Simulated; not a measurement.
# W2Al2B2, PBE: a self-consistent calculation at fixed positions

Program: an electronic-structure code (development build), plane waves with its own PAW datasets. The cell is disordered. It was generated, and needn't be a real material.

## Input

Lengths are in Å, energies in eV and positions fractional. Keys for the starting density, mixing and convergence are left out.

```yaml
crystal:
  lattice:
    - [4.675614, -0.105407, 0.120797]
    - [-0.024576, 4.269666, 0.030151]
    - [0.734865, -0.433529, 3.768812]
  atoms:
    - { symbol: W, position: [0.912623, 0.193957, 0.641099] }
    - { symbol: W, position: [0.401175, 0.897434, 0.662896] }
    - { symbol: Al, position: [0.390322, 0.544536, 0.119736] }
    - { symbol: Al, position: [0.851298, 0.523282, 0.203196] }
    - { symbol: B, position: [0.983461, 0.944109, 0.090756] }
    - { symbol: B, position: [0.561234, 0.126611, 0.151163] }
kpoints:
  mp_grid: { grid: [4, 4, 5], shift: [0.5, 0.0, 0.0] }
magnetization:
  spin_polarized: false
scf:
  occupations: { method: fermi_dirac }
  lower_state_search: "off"
hamiltonian:
  pseudopotentials: { kind: paw }
  xc: pbe
basis:
  ecutwfc: 420
```

## Result

- Free energy: -22149.6786 eV per cell, -3691.6131 eV per atom (its zero depends on the PAW datasets)
- Energy extrapolated to zero smearing: -22149.6190 eV per cell
- Valence electrons: 40
- k-points at the start of the run: 40
- Spin: not polarised

Electrons near each atom are the smooth valence density's integral over a sphere (radii in Å: W 1.40, Al 1.40, B 1.15). The spheres may overlap, only waves up to 11 Å⁻¹ are summed, and the values aren't ionic charges.

| Atom | Electrons |
|---|---|
| W 1 | 12.85 |
| W 2 | 12.81 |
| Al 3 | 2.92 |
| Al 4 | 3.20 |
| B 5 | 3.09 |
| B 6 | 3.10 |

Long-wave Fourier components of the smooth valence density, as its integral over the cell times exp(-iG·r), in electrons:

| h k l | d, Å | Re | Im |
|---|---|---|---|
| 1 0 0 | 4.566 | 0.27 | 0.69 |
| 0 1 0 | 4.246 | 12.1 | -3.52 |
| 0 0 1 | 3.752 | -6.81 | 10.6 |
| 1 0 1 | 3.265 | 0.83 | 0.17 |
| 1 -1 0 | 3.117 | -9.03 | 6.65 |
| 1 1 0 | 3.101 | 4.64 | -10.2 |
| 0 1 -1 | 2.967 | -4.63 | -4.30 |
| 1 -1 1 | 2.713 | -1.17 | -10.8 |
| 0 1 1 | 2.678 | -1.94 | 7.11 |
| 1 0 -1 | 2.633 | -1.54 | 0.08 |
| 1 1 1 | 2.479 | 6.98 | 7.76 |
| 1 1 -1 | 2.310 | -8.59 | 3.58 |
| 2 0 0 | 2.283 | 5.37 | 8.83 |
| 1 -1 -1 | 2.171 | 6.93 | 1.19 |

This state isn't known to be the ground state.
